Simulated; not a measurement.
# Cu4Ni4Se8, a composed functional: a self-consistent calculation at fixed positions

Program: an electronic-structure code (development build), plane waves with its own PAW datasets. The cell is a known structure type with other elements put in, at an estimated volume. It was generated, and needn't be a real material.

## Input

Lengths are in Å, energies in eV and positions fractional. Keys for the starting density, mixing and convergence are left out.

```yaml
crystal:
  lattice:
    - [5.56593, 0.0, 0.0]
    - [0.0, 5.56593, 0.0]
    - [0.0, 0.0, 11.120789]
  atoms:
    - { symbol: Cu, position: [0.0, 0.0, 0.0] }
    - { symbol: Cu, position: [0.0, 0.0, 0.5] }
    - { symbol: Cu, position: [0.0, 0.0, 0.25] }
    - { symbol: Cu, position: [0.0, 0.0, 0.75] }
    - { symbol: Ni, position: [0.0, 0.5, 0.0001] }
    - { symbol: Ni, position: [0.5, 0.0, 0.9999] }
    - { symbol: Ni, position: [0.0, 0.5, 0.4999] }
    - { symbol: Ni, position: [0.5, 0.0, 0.5001] }
    - { symbol: Se, position: [0.2487, 0.2597, 0.1254] }
    - { symbol: Se, position: [0.2597, 0.7513, 0.8746] }
    - { symbol: Se, position: [0.7513, 0.7403, 0.1254] }
    - { symbol: Se, position: [0.7403, 0.2487, 0.8746] }
    - { symbol: Se, position: [0.2487, 0.7403, 0.3746] }
    - { symbol: Se, position: [0.2597, 0.2487, 0.6254] }
    - { symbol: Se, position: [0.7513, 0.2597, 0.3746] }
    - { symbol: Se, position: [0.7403, 0.7513, 0.6254] }
kpoints:
  mp_grid: { grid: [3, 3, 2], shift: [0.0, 0.0, 0.5] }
magnetization:
  spin_polarized: false
scf:
  occupations: { method: fermi_dirac }
  lower_state_search: "off"
hamiltonian:
  pseudopotentials: { kind: paw }
  xc: { exchange: r2scan, correlation: pbesol }
basis:
  ecutwfc: 500
```

## Result

- Free energy: -93817.3395 eV per cell, -5863.5837 eV per atom (its zero depends on the PAW datasets)
- Energy extrapolated to zero smearing: -93817.0305 eV per cell
- Valence electrons: 276
- k-points at the start of the run: 3
- Spin: not polarised

Electrons near each atom are the smooth valence density's integral over a sphere (radii in Å: Cu 1.40, Ni 1.38, Se 1.40). The spheres may overlap, only waves up to 11 Å⁻¹ are summed, and the values aren't ionic charges.

| Atom | Electrons |
|---|---|
| Cu 1 | 18.65 |
| Cu 2 | 18.65 |
| Cu 3 | 18.53 |
| Cu 4 | 18.53 |
| Ni 5 | 17.49 |
| Ni 6 | 17.49 |
| Ni 7 | 17.49 |
| Ni 8 | 17.49 |
| Se 9 | 15.04 |
| Se 10 | 15.04 |
| Se 11 | 15.04 |
| Se 12 | 15.04 |
| Se 13 | 15.04 |
| Se 14 | 15.04 |
| Se 15 | 15.04 |
| Se 16 | 15.04 |

Long-wave Fourier components of the smooth valence density, as its integral over the cell times exp(-iG·r), in electrons:

| h k l | d, Å | Re | Im |
|---|---|---|---|
| 0 1 0 | 5.566 | 66.4 | 0.00 |
| 1 0 0 | 5.566 | 66.4 | 0.00 |
| 0 0 2 | 5.560 | 64.9 | 0.00 |
| 0 1 1 | 4.977 | 0.00 | 2.73 |
| 0 1 -1 | 4.977 | 0.00 | -2.73 |
| 1 0 1 | 4.977 | 0.00 | -2.73 |
| 1 0 -1 | 4.977 | 0.00 | 2.73 |
| 1 1 0 | 3.936 | 3.95 | 0.00 |
| 1 -1 0 | 3.936 | 3.95 | 0.00 |
| 0 1 2 | 3.934 | -0.04 | 0.00 |
| 0 1 -2 | 3.934 | -0.04 | 0.00 |
| 1 0 2 | 3.934 | -0.04 | 0.00 |
| 1 0 -2 | 3.934 | -0.04 | 0.00 |
| 1 1 2 | 3.212 | -55.9 | 90.4 |

This state isn't known to be the ground state.
